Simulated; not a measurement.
# Ce2H2As2Ni2, PBE +U: a self-consistent calculation at fixed positions

Program: an electronic-structure code (development build), plane waves with its own PAW datasets. The cell is a known structure type with other elements put in, at an estimated volume. It was generated, and needn't be a real material.

## Input

Lengths are in Å, energies in eV and positions fractional. Keys for the starting density, mixing and convergence are left out.

```yaml
crystal:
  lattice:
    - [4.16630828, 0.0, 0.0]
    - [0.0, 4.16630828, 0.0]
    - [0.0, 0.0, 7.97683085]
  atoms:
    - { symbol: Ce, position: [0.25, 0.25, 0.6709], spin: 1.0 }
    - { symbol: Ce, position: [0.75, 0.75, 0.3291], spin: 1.0 }
    - { symbol: H, position: [0.25, 0.75, 0.5] }
    - { symbol: H, position: [0.75, 0.25, 0.5] }
    - { symbol: As, position: [0.25, 0.25, 0.1643] }
    - { symbol: As, position: [0.75, 0.75, 0.8357] }
    - { symbol: Ni, position: [0.75, 0.25, 0.0], spin: 2.0 }
    - { symbol: Ni, position: [0.25, 0.75, 0.0], spin: 2.0 }
kpoints:
  mp_grid: { grid: [4, 4, 3], shift: [0.5, 0.5, 0.5] }
magnetization:
  spin_polarized: true
scf:
  occupations: { method: fermi_dirac, width: 0.0907 }
hamiltonian:
  pseudopotentials: { kind: paw }
  xc: pbe
  hubbard:
    projectors: all-electron-ortho-atomic
    sites:
      - { species: Ce, l: f, u_eff: 6.95 }
      - { species: Ni, l: d, u_eff: 2.82 }
basis:
  ecutwfc: 420
```

## Result

- Free energy: -34576.6968 eV per cell, -4322.0871 eV per atom (its zero depends on the PAW datasets)
- Energy extrapolated to zero smearing: -34576.6285 eV per cell
- Valence electrons: 92
- k-points at the start of the run: 24 (the crystal's symmetry wasn't imposed)
- Spin: collinear
- Total spin moment of the cell: about 2.2 μB

Electrons near each atom are the smooth valence density's integral over a sphere (radii in Å: Ce 1.40, H 0.66, As 1.40, Ni 1.38). The spheres may overlap, only waves up to 11 Å⁻¹ are summed, and the values aren't ionic charges. The spin moments are the program's own, from other spheres that don't overlap.

| Atom | Electrons | Spin moment, μB |
|---|---|---|
| Ce 1 | 9.20 | 0.95 |
| Ce 2 | 9.20 | 0.95 |
| H 3 | 0.65 | 0.00 |
| H 4 | 0.65 | 0.00 |
| As 5 | 14.19 | 0.00 |
| As 6 | 14.19 | 0.00 |
| Ni 7 | 17.71 | 0.04 |
| Ni 8 | 17.71 | 0.04 |

Long-wave Fourier components of the smooth valence density, as its integral over the cell times exp(-iG·r), in electrons:

| h k l | d, Å | Re | Im |
|---|---|---|---|
| 0 0 1 | 7.977 | 37.2 | 0.00 |
| 0 0 2 | 3.988 | 13.7 | 0.00 |
| 0 1 1 | 3.693 | -8.75 | 0.00 |
| 0 1 -1 | 3.693 | 8.75 | 0.00 |
| 1 0 1 | 3.693 | -8.75 | 0.00 |
| 1 0 -1 | 3.693 | 8.75 | 0.00 |
| 1 1 0 | 2.946 | -0.03 | 0.00 |
| 1 -1 0 | 2.946 | 0.06 | 0.00 |
| 0 1 2 | 2.881 | -24.2 | 0.00 |
| 0 1 -2 | 2.881 | 24.2 | 0.00 |
| 1 0 2 | 2.881 | -24.2 | 0.00 |
| 1 0 -2 | 2.881 | 24.2 | 0.00 |
| 1 1 1 | 2.764 | 18.8 | 0.00 |
| 1 1 -1 | 2.764 | 18.8 | 0.00 |

This state isn't known to be the ground state. An open f shell has many self-consistent states, and a run often ends in a higher one.
